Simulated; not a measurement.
# In5IrYbRh, r2SCAN: a self-consistent calculation at fixed positions

Program: an electronic-structure code (development build), plane waves with its own PAW datasets. The cell is a crystal's, with a point defect. It was generated, and needn't be a real material.

## Input

Lengths are in Å, energies in eV and positions fractional. Keys for the starting density, mixing and convergence are left out.

```yaml
crystal:
  lattice:
    - [4.656564, 0.105984, -0.033001]
    - [0.105984, 4.7095, -0.054813]
    - [-0.052879, -0.087828, 7.680054]
  atoms:
    - { symbol: In, position: [0.506056, 0.562183, 0.012559] }
    - { symbol: Ir, position: [0.988512, 0.997498, 0.498584] }
    - { symbol: In, position: [0.522941, 0.961268, 0.295102] }
    - { symbol: In, position: [0.988098, 0.518345, 0.312345] }
    - { symbol: In, position: [0.510922, 0.018537, 0.683361] }
    - { symbol: In, position: [0.940106, 0.476169, 0.684116] }
    - { symbol: Yb, position: [0.022029, 0.993016, 0.000418] }
    - { symbol: Rh, position: [0.558704, 0.431764, 0.434604] }
kpoints:
  mp_grid: { grid: [4, 4, 3], shift: [0.0, 0.0, 0.0] }
magnetization:
  spin_polarized: false
scf:
  occupations: { method: fermi_dirac }
  lower_state_search: standard
hamiltonian:
  pseudopotentials: { kind: paw }
  xc: r2scan
basis:
  ecutwfc: 500
```

## Result

- Free energy: -60229.7818 eV per cell, -7528.7227 eV per atom (its zero depends on the PAW datasets)
- Energy extrapolated to zero smearing: -60229.7069 eV per cell
- Valence electrons: 123
- k-points at the start of the run: 26
- Spin: not polarised

Electrons near each atom are the smooth valence density's integral over a sphere (radii in Å: In 1.40, Ir 1.40, Yb 1.40, Rh 1.40). The spheres may overlap, only waves up to 11 Å⁻¹ are summed, and the values aren't ionic charges.

| Atom | Electrons |
|---|---|
| In 1 | 11.49 |
| Ir 2 | 16.11 |
| In 3 | 11.77 |
| In 4 | 11.87 |
| In 5 | 11.56 |
| In 6 | 11.59 |
| Yb 7 | 22.03 |
| Rh 8 | 16.67 |

Long-wave Fourier components of the smooth valence density, as its integral over the cell times exp(-iG·r), in electrons:

| h k l | d, Å | Re | Im |
|---|---|---|---|
| 0 0 1 | 7.678 | -13.4 | -8.08 |
| 0 1 0 | 4.705 | 11.3 | 0.06 |
| 1 0 0 | 4.653 | 9.57 | 10.2 |
| 0 1 -1 | 4.053 | 6.03 | 4.01 |
| 1 0 -1 | 4.003 | 7.23 | -15.0 |
| 0 1 1 | 3.972 | 13.0 | 14.3 |
| 1 0 1 | 3.956 | 7.51 | -4.61 |
| 0 0 2 | 3.839 | 22.2 | 5.95 |
| 1 1 0 | 3.385 | 15.9 | -6.57 |
| 1 -1 0 | 3.236 | 11.8 | -8.68 |
| 1 1 -1 | 3.128 | 12.3 | -1.60 |
| 1 1 1 | 3.068 | 15.8 | -8.78 |
| 0 1 -2 | 3.008 | 11.2 | 7.37 |
| 1 -1 1 | 2.989 | 17.4 | 3.02 |

This state isn't known to be the ground state.
